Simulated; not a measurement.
# Ni2Cr4, PBE: a self-consistent calculation at fixed positions

Program: an electronic-structure code (development build), plane waves with its own PAW datasets. The cell is a known structure type with other elements put in, then strained and with its atoms displaced. It was generated, and needn't be a real material.

## Input

Lengths are in Å, energies in eV and positions fractional. Keys for the starting density, mixing and convergence are left out.

```yaml
crystal:
  lattice:
    - [-0.070698, 4.109162, 4.160758]
    - [4.281649, -0.035465, 4.125526]
    - [4.16082, 3.9531, 0.085364]
  atoms:
    - { symbol: Ni, position: [0.013737, 0.960836, 0.016785] }
    - { symbol: Ni, position: [0.253741, 0.281353, 0.238491] }
    - { symbol: Cr, position: [0.619975, 0.620367, 0.652581] }
    - { symbol: Cr, position: [0.128294, 0.614633, 0.639511] }
    - { symbol: Cr, position: [0.614059, 0.623861, 0.141018] }
    - { symbol: Cr, position: [0.612647, 0.112451, 0.597434] }
kpoints:
  mp_grid: { grid: [4, 4, 4], shift: [0.5, 0.5, 0.5] }
magnetization:
  spin_polarized: false
scf:
  occupations: { method: fermi_dirac }
  lower_state_search: "off"
hamiltonian:
  pseudopotentials: { kind: paw }
  xc: pbe
basis:
  ecutwfc: 420
```

## Result

- Free energy: -25176.2324 eV per cell, -4196.0387 eV per atom (its zero depends on the PAW datasets)
- Energy extrapolated to zero smearing: -25175.9499 eV per cell
- Valence electrons: 92
- k-points at the start of the run: 32
- Spin: not polarised

Electrons near each atom are the smooth valence density's integral over a sphere (radii in Å: Ni 1.38, Cr 1.40). The spheres may overlap, only waves up to 11 Å⁻¹ are summed, and the values aren't ionic charges.

| Atom | Electrons |
|---|---|
| Ni 1 | 16.83 |
| Ni 2 | 16.84 |
| Cr 3 | 12.76 |
| Cr 4 | 12.71 |
| Cr 5 | 12.79 |
| Cr 6 | 12.75 |

Long-wave Fourier components of the smooth valence density, as its integral over the cell times exp(-iG·r), in electrons:

| h k l | d, Å | Re | Im |
|---|---|---|---|
| 1 0 0 | 4.873 | -2.69 | -2.46 |
| 0 1 0 | 4.813 | -4.40 | 4.63 |
| 1 1 1 | 4.764 | 5.20 | -2.53 |
| 0 0 1 | 4.632 | 0.69 | -1.43 |
| 0 1 1 | 4.253 | -3.72 | 3.81 |
| 1 1 0 | 4.099 | -0.53 | 5.69 |
| 1 0 1 | 4.044 | 2.50 | -3.27 |
| 1 -1 0 | 3.001 | 26.3 | -0.65 |
| 1 2 1 | 2.971 | 26.5 | -3.38 |
| 1 0 -1 | 2.932 | 26.8 | -2.21 |
| 2 1 1 | 2.923 | 26.0 | 2.71 |
| 1 1 2 | 2.865 | 25.8 | 5.11 |
| 0 1 -1 | 2.837 | 25.0 | 4.04 |
| 0 2 1 | 2.579 | 24.9 | 29.8 |

This state isn't known to be the ground state.
